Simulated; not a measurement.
# RuC4N4, PBE: a self-consistent calculation at fixed positions

Program: an electronic-structure code (development build), plane waves with its own PAW datasets. The system is an isolated atom, molecule or cluster in a periodic box.

## Input

Lengths are in Å, energies in eV and positions fractional. Keys for the starting density, mixing and convergence are left out.

```yaml
crystal:
  lattice:
    - [13.136123, 0.0, 0.0]
    - [0.0, 13.136123, 0.0]
    - [0.0, 0.0, 13.136123]
  atoms:
    - { symbol: Ru, position: [0.5, 0.5, 0.5] }
    - { symbol: C, position: [0.588900094, 0.588900094, 0.588900094] }
    - { symbol: "N", position: [0.639883653, 0.639883653, 0.639883653] }
    - { symbol: C, position: [0.588900094, 0.411099906, 0.411099906] }
    - { symbol: "N", position: [0.639883653, 0.360116347, 0.360116347] }
    - { symbol: C, position: [0.411099906, 0.588900094, 0.411099906] }
    - { symbol: "N", position: [0.360116347, 0.639883653, 0.360116347] }
    - { symbol: C, position: [0.411099906, 0.411099906, 0.588900094] }
    - { symbol: "N", position: [0.360116347, 0.360116347, 0.639883653] }
kpoints:
  mp_grid: { grid: [1, 1, 1], shift: [0.0, 0.0, 0.0] }
magnetization:
  spin_polarized: false
scf:
  occupations: { method: fermi_dirac }
  lower_state_search: "off"
hamiltonian:
  pseudopotentials: { kind: paw }
  xc: pbe
basis:
  ecutwfc: 420
```

## Result

- Free energy: -8409.2711 eV per cell, -934.3635 eV per atom (its zero depends on the PAW datasets)
- Energy extrapolated to zero smearing: -8409.2704 eV per cell
- Valence electrons: 52
- k-points at the start of the run: 1
- Spin: not polarised

Electrons near each atom are the smooth valence density's integral over a sphere (radii in Å: Ru 1.40, C 1.06, N 1.02). The spheres may overlap, only waves up to 11 Å⁻¹ are summed, and the values aren't ionic charges.

| Atom | Electrons |
|---|---|
| Ru 1 | 15.28 |
| C 2 | 4.64 |
| N 3 | 5.17 |
| C 4 | 4.64 |
| N 5 | 5.17 |
| C 6 | 4.64 |
| N 7 | 5.17 |
| C 8 | 4.64 |
| N 9 | 5.17 |

Long-wave Fourier components of the smooth valence density, as its integral over the cell times exp(-iG·r), in electrons:

| h k l | d, Å | Re | Im |
|---|---|---|---|
| 0 0 1 | 13.136 | -40.9 | 0.00 |
| 0 1 0 | 13.136 | -40.9 | 0.00 |
| 1 0 0 | 13.136 | -40.9 | 0.00 |
| 0 1 1 | 9.289 | 33.3 | 0.00 |
| 0 1 -1 | 9.289 | 33.3 | 0.00 |
| 1 0 1 | 9.289 | 33.3 | 0.00 |
| 1 0 -1 | 9.289 | 33.3 | 0.00 |
| 1 1 0 | 9.289 | 33.3 | 0.00 |
| 1 -1 0 | 9.289 | 33.3 | 0.00 |
| 1 1 1 | 7.584 | -28.0 | -11.0 |
| 1 1 -1 | 7.584 | -28.0 | 11.0 |
| 1 -1 1 | 7.584 | -28.0 | 11.0 |
| 1 -1 -1 | 7.584 | -28.0 | -11.0 |
| 0 0 2 | 6.568 | 16.4 | 0.00 |

This state isn't known to be the ground state.
